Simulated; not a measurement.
# Mg2K4H8, r2SCAN: a self-consistent calculation at fixed positions

Program: an electronic-structure code (development build), plane waves with its own PAW datasets. The cell is a slab in vacuum. It was generated, and needn't be a real material.

## Input

Lengths are in Å, energies in eV and positions fractional. Keys for the starting density, mixing and convergence are left out.

```yaml
crystal:
  lattice:
    - [7.584409, 0.0, 0.0]
    - [1.236031, 3.977369, 0.0]
    - [0.0, 0.0, 24.06421465]
  atoms:
    - { symbol: Mg, position: [0.042726, 0.982845, 0.37660997] }
    - { symbol: Mg, position: [0.189038, 0.866784, 0.53818307] }
    - { symbol: K, position: [0.393333, 0.294356, 0.43656153] }
    - { symbol: K, position: [0.551366, 0.162132, 0.60080027] }
    - { symbol: K, position: [0.84904, 0.553213, 0.47857799] }
    - { symbol: K, position: [0.994051, 0.448023, 0.64677842] }
    - { symbol: H, position: [0.768897, 0.099814, 0.40336201] }
    - { symbol: H, position: [0.917527, 0.009878, 0.56613493] }
    - { symbol: H, position: [0.307473, 0.854841, 0.35322158] }
    - { symbol: H, position: [0.466835, 0.7039, 0.51925503] }
    - { symbol: H, position: [0.026191, 0.501742, 0.37560257] }
    - { symbol: H, position: [0.200395, 0.365678, 0.54041293] }
    - { symbol: H, position: [0.126609, 0.922345, 0.46206093] }
    - { symbol: H, position: [0.27706, 0.802004, 0.62335167] }
kpoints:
  mp_grid: { grid: [3, 5, 1], shift: [0.0, 0.5, 0.0] }
magnetization:
  spin_polarized: false
scf:
  occupations: { method: methfessel_paxton, width: 0.1314 }
  lower_state_search: "off"
hamiltonian:
  pseudopotentials: { kind: paw }
  xc: r2scan
efield:
  axis: 3
  dipole_correction: true
basis:
  ecutwfc: 500
```

## Result

- Free energy: -10151.9105 eV per cell, -725.1365 eV per atom (its zero depends on the PAW datasets)
- Energy extrapolated to zero smearing: -10151.9062 eV per cell
- Valence electrons: 64
- k-points at the start of the run: 8
- Spin: not polarised

Electrons near each atom are the smooth valence density's integral over a sphere (radii in Å: Mg 1.40, K 1.40, H 0.66). The spheres may overlap, only waves up to 11 Å⁻¹ are summed, and the values aren't ionic charges.

| Atom | Electrons |
|---|---|
| Mg 1 | 8.78 |
| Mg 2 | 8.92 |
| K 3 | 7.82 |
| K 4 | 7.81 |
| K 5 | 7.83 |
| K 6 | 7.81 |
| H 7 | 0.61 |
| H 8 | 0.63 |
| H 9 | 0.59 |
| H 10 | 0.63 |
| H 11 | 0.63 |
| H 12 | 0.65 |
| H 13 | 0.67 |
| H 14 | 0.61 |

Long-wave Fourier components of the smooth valence density, as its integral over the cell times exp(-iG·r), in electrons:

| h k l | d, Å | Re | Im |
|---|---|---|---|
| 0 0 1 | 24.064 | -52.9 | 2.14 |
| 0 0 2 | 12.032 | 26.9 | -1.78 |
| 0 0 3 | 8.021 | -1.17 | -0.62 |
| 1 0 0 | 7.243 | 12.4 | -9.39 |
| 1 0 1 | 6.935 | -10.4 | 5.92 |
| 1 0 -1 | 6.935 | -6.45 | 10.2 |
| 1 0 2 | 6.205 | 1.86 | -0.62 |
| 1 0 -2 | 6.205 | -2.00 | -8.99 |
| 0 0 4 | 6.016 | -11.8 | 2.44 |
| 1 0 3 | 5.376 | 6.60 | -3.36 |
| 1 0 -3 | 5.376 | 5.28 | 6.11 |
| 0 0 5 | 4.813 | 9.88 | -1.68 |
| 1 0 4 | 4.628 | -8.91 | 2.72 |
| 1 0 -4 | 4.628 | 0.44 | -1.21 |

This state isn't known to be the ground state.
